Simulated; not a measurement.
# Sr2Cu6P5, PBE: a self-consistent calculation at fixed positions

Program: an electronic-structure code (development build), plane waves with its own PAW datasets. The cell is disordered. It was generated, and needn't be a real material.

## Input

Lengths are in Å, energies in eV and positions fractional. Keys for the starting density, mixing and convergence are left out.

```yaml
crystal:
  lattice:
    - [5.182589, -0.642967, -0.947195]
    - [0.371798, 5.708983, 0.534873]
    - [0.505049, -0.771172, 7.672769]
  atoms:
    - { symbol: Sr, position: [0.15768, 0.94995, 0.455092] }
    - { symbol: Sr, position: [0.612301, 0.110552, 0.781006] }
    - { symbol: Cu, position: [0.661157, 0.85281, 0.177436] }
    - { symbol: Cu, position: [0.125827, 0.272102, 0.818587] }
    - { symbol: Cu, position: [0.114207, 0.569457, 0.064194] }
    - { symbol: Cu, position: [0.653254, 0.725307, 0.530297] }
    - { symbol: Cu, position: [0.669345, 0.176002, 0.407566] }
    - { symbol: Cu, position: [0.356787, 0.652114, 0.774423] }
    - { symbol: P, position: [0.887969, 0.535099, 0.321773] }
    - { symbol: P, position: [0.452188, 0.498325, 0.283366] }
    - { symbol: P, position: [0.407024, 0.182016, 0.100014] }
    - { symbol: P, position: [0.017064, 0.967077, 0.015194] }
    - { symbol: P, position: [0.654714, 0.502058, 0.003312] }
kpoints:
  mp_grid: { grid: [4, 3, 3], shift: [0.5, 0.0, 0.5] }
magnetization:
  spin_polarized: false
scf:
  occupations: { method: fermi_dirac, width: 0.0459 }
  lower_state_search: "off"
hamiltonian:
  pseudopotentials: { kind: paw }
  xc: pbe
basis:
  ecutwfc: 420
```

## Result

- Free energy: -50615.2856 eV per cell, -3893.4835 eV per atom (its zero depends on the PAW datasets)
- Energy extrapolated to zero smearing: -50615.2630 eV per cell
- Valence electrons: 159
- k-points at the start of the run: 18
- Spin: not polarised

Electrons near each atom are the smooth valence density's integral over a sphere (radii in Å: Sr 1.40, Cu 1.40, P 1.39). The spheres may overlap, only waves up to 11 Å⁻¹ are summed, and the values aren't ionic charges.

| Atom | Electrons |
|---|---|
| Sr 1 | 8.13 |
| Sr 2 | 8.23 |
| Cu 3 | 18.77 |
| Cu 4 | 18.56 |
| Cu 5 | 18.72 |
| Cu 6 | 18.52 |
| Cu 7 | 18.63 |
| Cu 8 | 18.41 |
| P 9 | 4.70 |
| P 10 | 4.86 |
| P 11 | 4.82 |
| P 12 | 4.54 |
| P 13 | 4.64 |

Long-wave Fourier components of the smooth valence density, as its integral over the cell times exp(-iG·r), in electrons:

| h k l | d, Å | Re | Im |
|---|---|---|---|
| 0 0 1 | 7.688 | 4.65 | -0.39 |
| 0 1 0 | 5.730 | -5.36 | 15.6 |
| 1 0 0 | 5.266 | -16.6 | 7.33 |
| 0 1 -1 | 4.617 | -26.7 | 10.1 |
| 0 1 1 | 4.572 | -8.99 | -12.3 |
| 1 0 -1 | 4.566 | -10.2 | -32.1 |
| 1 0 1 | 4.152 | 52.4 | -27.7 |
| 1 -1 0 | 4.029 | -5.08 | 41.4 |
| 0 0 2 | 3.844 | -1.54 | 7.07 |
| 1 1 0 | 3.741 | -16.1 | 8.92 |
| 1 -1 -1 | 3.678 | 10.3 | 3.81 |
| 1 1 -1 | 3.473 | -32.6 | 1.42 |
| 1 -1 1 | 3.469 | -24.0 | 21.9 |
| 1 0 -2 | 3.267 | 4.61 | 13.0 |

This state isn't known to be the ground state.
